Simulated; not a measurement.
# F8Cs2As2, PBE: a self-consistent calculation at fixed positions

Program: an electronic-structure code (development build), plane waves with its own PAW datasets. The cell is strained, with displaced atoms. It was generated, and needn't be a real material.

## Input

Lengths are in Å, energies in eV and positions fractional. Keys for the starting density, mixing and convergence are left out.

```yaml
crystal:
  lattice:
    - [6.646384, -0.050961, 0.00794]
    - [-0.03764, 5.070033, -0.001632]
    - [-3.184683, 0.021853, 8.020918]
  atoms:
    - { symbol: F, position: [0.548095, 0.949395, 0.703611] }
    - { symbol: F, position: [0.45108, 0.450838, 0.291393] }
    - { symbol: Cs, position: [0.096209, 0.795687, 0.777235] }
    - { symbol: Cs, position: [0.898326, 0.288512, 0.218955] }
    - { symbol: F, position: [0.493142, 0.355443, 0.872674] }
    - { symbol: F, position: [0.507448, 0.864719, 0.12801] }
    - { symbol: As, position: [0.542984, 0.29363, 0.689688] }
    - { symbol: As, position: [0.454099, 0.794689, 0.311541] }
    - { symbol: F, position: [0.837345, 0.314069, 0.837879] }
    - { symbol: F, position: [0.161977, 0.815125, 0.163321] }
    - { symbol: F, position: [0.239065, 0.283549, 0.592708] }
    - { symbol: F, position: [0.767407, 0.779565, 0.412361] }
kpoints:
  mp_grid: { grid: [3, 4, 3], shift: [0.0, 0.5, 0.0] }
magnetization:
  spin_polarized: false
scf:
  occupations: { method: fermi_dirac }
  lower_state_search: "off"
hamiltonian:
  pseudopotentials: { kind: paw }
  xc: pbe
basis:
  ecutwfc: 420
```

## Result

- Free energy: -27527.4992 eV per cell, -2293.9583 eV per atom (its zero depends on the PAW datasets)
- Energy extrapolated to zero smearing: -27527.4992 eV per cell
- Valence electrons: 104
- k-points at the start of the run: 18
- Spin: not polarised

Electrons near each atom are the smooth valence density's integral over a sphere (radii in Å: F 0.96, Cs 1.40, As 1.40). The spheres may overlap, only waves up to 11 Å⁻¹ are summed, and the values aren't ionic charges.

| Atom | Electrons |
|---|---|
| F 1 | 6.75 |
| F 2 | 6.74 |
| Cs 3 | 6.68 |
| Cs 4 | 6.69 |
| F 5 | 6.75 |
| F 6 | 6.74 |
| As 7 | 15.28 |
| As 8 | 15.11 |
| F 9 | 6.71 |
| F 10 | 6.71 |
| F 11 | 6.72 |
| F 12 | 6.70 |

Long-wave Fourier components of the smooth valence density, as its integral over the cell times exp(-iG·r), in electrons:

| h k l | d, Å | Re | Im |
|---|---|---|---|
| 0 0 1 | 8.025 | -6.26 | 0.16 |
| 1 0 0 | 6.180 | -32.2 | -0.03 |
| 1 0 -1 | 6.100 | 13.4 | 0.18 |
| 0 1 0 | 5.070 | 0.48 | -0.26 |
| 0 1 -1 | 4.287 | -30.9 | 2.71 |
| 0 1 1 | 4.285 | 31.1 | -3.99 |
| 1 0 1 | 4.205 | 1.10 | 0.02 |
| 1 0 -2 | 4.130 | 28.1 | 0.20 |
| 0 0 2 | 4.012 | -36.3 | -0.53 |
| 1 -1 0 | 3.947 | -7.29 | -1.64 |
| 1 -1 -1 | 3.925 | -37.9 | -5.07 |
| 1 1 0 | 3.892 | 7.06 | -0.51 |
| 1 1 -1 | 3.873 | 37.7 | -4.20 |
| 2 0 -1 | 3.322 | -8.88 | -0.59 |

This state isn't known to be the ground state.
